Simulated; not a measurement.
# Pb8Li7Se, PBE: a self-consistent calculation at fixed positions

Program: an electronic-structure code (development build), plane waves with its own PAW datasets. The cell is a crystal's, with a point defect. It was generated, and needn't be a real material.

## Input

Lengths are in Å, energies in eV and positions fractional. Keys for the starting density, mixing and convergence are left out.

```yaml
crystal:
  lattice:
    - [3.700882, -3.515884, -3.706408]
    - [7.097428, 3.330927, -0.119377]
    - [-0.05496, -3.459761, 7.301732]
  atoms:
    - { symbol: Pb, position: [0.015906, 0.021234, 0.001788] }
    - { symbol: Pb, position: [0.998676, 0.509862, 0.495649] }
    - { symbol: Pb, position: [0.502027, 0.741542, 0.238207] }
    - { symbol: Pb, position: [0.751322, 0.127776, 0.369662] }
    - { symbol: Pb, position: [0.495088, 0.235348, 0.740834] }
    - { symbol: Pb, position: [0.265, 0.362127, 0.120356] }
    - { symbol: Pb, position: [0.761845, 0.63001, 0.88189] }
    - { symbol: Pb, position: [0.249905, 0.878357, 0.631689] }
    - { symbol: Li, position: [0.723388, 0.376176, 0.140065] }
    - { symbol: Li, position: [0.9858, 0.756276, 0.261201] }
    - { symbol: Li, position: [0.758431, 0.879526, 0.62705] }
    - { symbol: Li, position: [0.512566, 0.000979, 0.996425] }
    - { symbol: Li, position: [0.228952, 0.124047, 0.364057] }
    - { symbol: Li, position: [0.983937, 0.253437, 0.74868] }
    - { symbol: Li, position: [0.494344, 0.486236, 0.514266] }
    - { symbol: Se, position: [0.267005, 0.605059, 0.892672] }
kpoints:
  mp_grid: { grid: [3, 3, 3], shift: [0.0, 0.5, 0.0] }
magnetization:
  spin_polarized: false
scf:
  occupations: { method: fermi_dirac }
  lower_state_search: "off"
hamiltonian:
  pseudopotentials: { kind: paw }
  xc: pbe
basis:
  ecutwfc: 420
```

## Result

- Free energy: -102156.3273 eV per cell, -6384.7705 eV per atom (its zero depends on the PAW datasets)
- Energy extrapolated to zero smearing: -102156.2188 eV per cell
- Valence electrons: 149
- k-points at the start of the run: 14
- Spin: not polarised

Electrons near each atom are the smooth valence density's integral over a sphere (radii in Å: Pb 1.40, Li 1.40, Se 1.40). The spheres may overlap, only waves up to 11 Å⁻¹ are summed, and the values aren't ionic charges.

| Atom | Electrons |
|---|---|
| Pb 1 | 12.03 |
| Pb 2 | 12.02 |
| Pb 3 | 12.03 |
| Pb 4 | 12.06 |
| Pb 5 | 12.04 |
| Pb 6 | 12.05 |
| Pb 7 | 12.00 |
| Pb 8 | 12.03 |
| Li 9 | 2.66 |
| Li 10 | 2.60 |
| Li 11 | 2.59 |
| Li 12 | 2.65 |
| Li 13 | 2.62 |
| Li 14 | 2.62 |
| Li 15 | 2.58 |
| Se 16 | 14.93 |

Long-wave Fourier components of the smooth valence density, as its integral over the cell times exp(-iG·r), in electrons:

| h k l | d, Å | Re | Im |
|---|---|---|---|
| 0 0 1 | 7.659 | 11.0 | 6.91 |
| 0 1 0 | 7.415 | -8.27 | 5.33 |
| 1 0 0 | 5.818 | -1.64 | -12.3 |
| 0 1 -1 | 5.689 | -1.83 | 9.07 |
| 1 0 -1 | 5.323 | -11.0 | -10.0 |
| 1 1 0 | 5.295 | 6.84 | 7.59 |
| 1 1 -1 | 5.193 | 11.0 | 0.28 |
| 0 1 1 | 5.027 | -11.5 | 0.90 |
| 1 0 1 | 4.156 | 5.80 | -9.74 |
| 1 -1 0 | 4.089 | -3.76 | 7.17 |
| 0 0 2 | 3.829 | 2.05 | 7.91 |
| 1 1 1 | 3.825 | -0.31 | 5.36 |
| 1 -1 -1 | 3.783 | 3.04 | 14.0 |
| 1 1 -2 | 3.712 | 8.08 | -4.04 |

This state isn't known to be the ground state.
